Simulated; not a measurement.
# Ir4Hf2, r2SCAN: a self-consistent calculation at fixed positions

Program: an electronic-structure code (development build), plane waves with its own PAW datasets. The cell is a known structure type with other elements put in, then strained and with its atoms displaced. It was generated, and needn't be a real material.

## Input

Lengths are in Å, energies in eV and positions fractional. Keys for the starting density, mixing and convergence are left out.

```yaml
crystal:
  lattice:
    - [0.009259, 3.554937, 3.49687]
    - [3.415314, 0.033898, 3.472231]
    - [3.450931, 3.565914, -0.001719]
  atoms:
    - { symbol: Ir, position: [0.662887, 0.614037, 0.632374] }
    - { symbol: Ir, position: [0.104259, 0.640329, 0.589513] }
    - { symbol: Ir, position: [0.623671, 0.677424, 0.111522] }
    - { symbol: Ir, position: [0.654983, 0.080992, 0.612536] }
    - { symbol: Hf, position: [0.009691, 0.035439, 0.920083] }
    - { symbol: Hf, position: [0.259863, 0.230408, 0.212598] }
kpoints:
  mp_grid: { grid: [5, 5, 5], shift: [0.0, 0.0, 0.0] }
magnetization:
  spin_polarized: false
scf:
  occupations: { method: fermi_dirac }
  lower_state_search: "off"
hamiltonian:
  pseudopotentials: { kind: paw }
  xc: r2scan
basis:
  ecutwfc: 500
```

## Result

- Free energy: -79258.2180 eV per cell, -13209.7030 eV per atom (its zero depends on the PAW datasets)
- Energy extrapolated to zero smearing: -79258.1469 eV per cell
- Valence electrons: 120
- k-points at the start of the run: 63
- Spin: not polarised

Electrons near each atom are the smooth valence density's integral over a sphere (radii in Å: Ir 1.40, Hf 1.40). The spheres may overlap, only waves up to 11 Å⁻¹ are summed, and the values aren't ionic charges.

| Atom | Electrons |
|---|---|
| Ir 1 | 17.33 |
| Ir 2 | 17.36 |
| Ir 3 | 17.04 |
| Ir 4 | 17.40 |
| Hf 5 | 24.44 |
| Hf 6 | 24.41 |

Long-wave Fourier components of the smooth valence density, as its integral over the cell times exp(-iG·r), in electrons:

| h k l | d, Å | Re | Im |
|---|---|---|---|
| 0 0 1 | 4.043 | 3.75 | 5.99 |
| 1 1 1 | 4.039 | 0.24 | 3.26 |
| 1 0 0 | 4.026 | 6.58 | 0.53 |
| 0 1 0 | 3.988 | 10.5 | -1.88 |
| 1 0 1 | 3.543 | -11.1 | 4.72 |
| 1 1 0 | 3.485 | -7.65 | -5.84 |
| 0 1 1 | 3.428 | 0.97 | -2.36 |
| 2 1 1 | 2.493 | 30.8 | 4.41 |
| 1 1 2 | 2.480 | 23.4 | 26.7 |
| 0 1 -1 | 2.477 | 26.5 | -11.6 |
| 1 0 -1 | 2.454 | 26.4 | -14.6 |
| 1 -1 0 | 2.448 | 29.5 | 1.69 |
| 1 2 1 | 2.435 | 27.7 | 0.79 |
| 2 1 2 | 2.137 | 23.4 | -11.8 |

This state isn't known to be the ground state.
